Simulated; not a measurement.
# Fe2Cl4, PBE: a self-consistent calculation at fixed positions

Program: an electronic-structure code (development build), plane waves with its own PAW datasets. The cell is a known structure type with other elements put in, at an estimated volume. It was generated, and needn't be a real material.

## Input

Lengths are in Å, energies in eV and positions fractional. Keys for the starting density, mixing and convergence are left out.

```yaml
crystal:
  lattice:
    - [5.83488205, 0.0, 0.0]
    - [0.0, 5.83488205, 0.0]
    - [0.0, 0.0, 3.8355695]
  atoms:
    - { symbol: Fe, position: [0.0, 0.0, 0.0], spin: 4.0 }
    - { symbol: Fe, position: [0.5, 0.5, 0.5], spin: -4.0 }
    - { symbol: Cl, position: [0.304, 0.304, 0.0] }
    - { symbol: Cl, position: [0.696, 0.696, 0.0] }
    - { symbol: Cl, position: [0.804, 0.196, 0.5] }
    - { symbol: Cl, position: [0.196, 0.804, 0.5] }
kpoints:
  mp_grid: { grid: [3, 3, 5], shift: [0.0, 0.0, 0.5] }
magnetization:
  spin_polarized: true
scf:
  occupations: { method: fermi_dirac, width: 0.0209 }
hamiltonian:
  pseudopotentials: { kind: paw }
  xc: pbe
basis:
  ecutwfc: 420
```

## Result

- Free energy: -13282.9292 eV per cell, -2213.8215 eV per atom (its zero depends on the PAW datasets)
- Energy extrapolated to zero smearing: -13282.9292 eV per cell
- Valence electrons: 60
- k-points at the start of the run: 12
- Spin: collinear
- Total spin moment of the cell: about 0.0 μB

Electrons near each atom are the smooth valence density's integral over a sphere (radii in Å: Fe 1.40, Cl 1.28). The spheres may overlap, only waves up to 11 Å⁻¹ are summed, and the values aren't ionic charges. The spin moments are the program's own, from other spheres that don't overlap.

| Atom | Electrons | Spin moment, μB |
|---|---|---|
| Fe 1 | 15.02 | 3.41 |
| Fe 2 | 15.02 | -3.41 |
| Cl 3 | 6.23 | -0.02 |
| Cl 4 | 6.23 | -0.02 |
| Cl 5 | 6.23 | 0.02 |
| Cl 6 | 6.23 | 0.02 |

Long-wave Fourier components of the smooth valence density, as the integral over the cell of the density times exp(-iG·r), in electrons:

| h k l | d, Å | Re | Im |
|---|---|---|---|
| 1 1 0 | 4.126 | 28.0 | 0.00 |
| 1 -1 0 | 4.126 | 28.0 | 0.00 |
| 0 1 1 | 3.205 | 18.2 | 0.00 |
| 0 1 -1 | 3.205 | 18.2 | 0.00 |
| 1 0 1 | 3.205 | 18.2 | 0.00 |
| 1 0 -1 | 3.205 | 18.2 | 0.00 |
| 0 2 0 | 2.917 | 11.9 | 0.00 |
| 2 0 0 | 2.917 | 11.9 | 0.00 |
| 1 1 1 | 2.809 | -11.2 | 0.00 |
| 1 1 -1 | 2.809 | -11.2 | 0.00 |
| 1 -1 1 | 2.809 | 11.2 | 0.00 |
| 1 -1 -1 | 2.809 | 11.2 | 0.00 |
| 1 2 0 | 2.609 | 6.75 | 0.00 |
| 1 -2 0 | 2.609 | -6.75 | 0.00 |

This state isn't known to be the ground state.
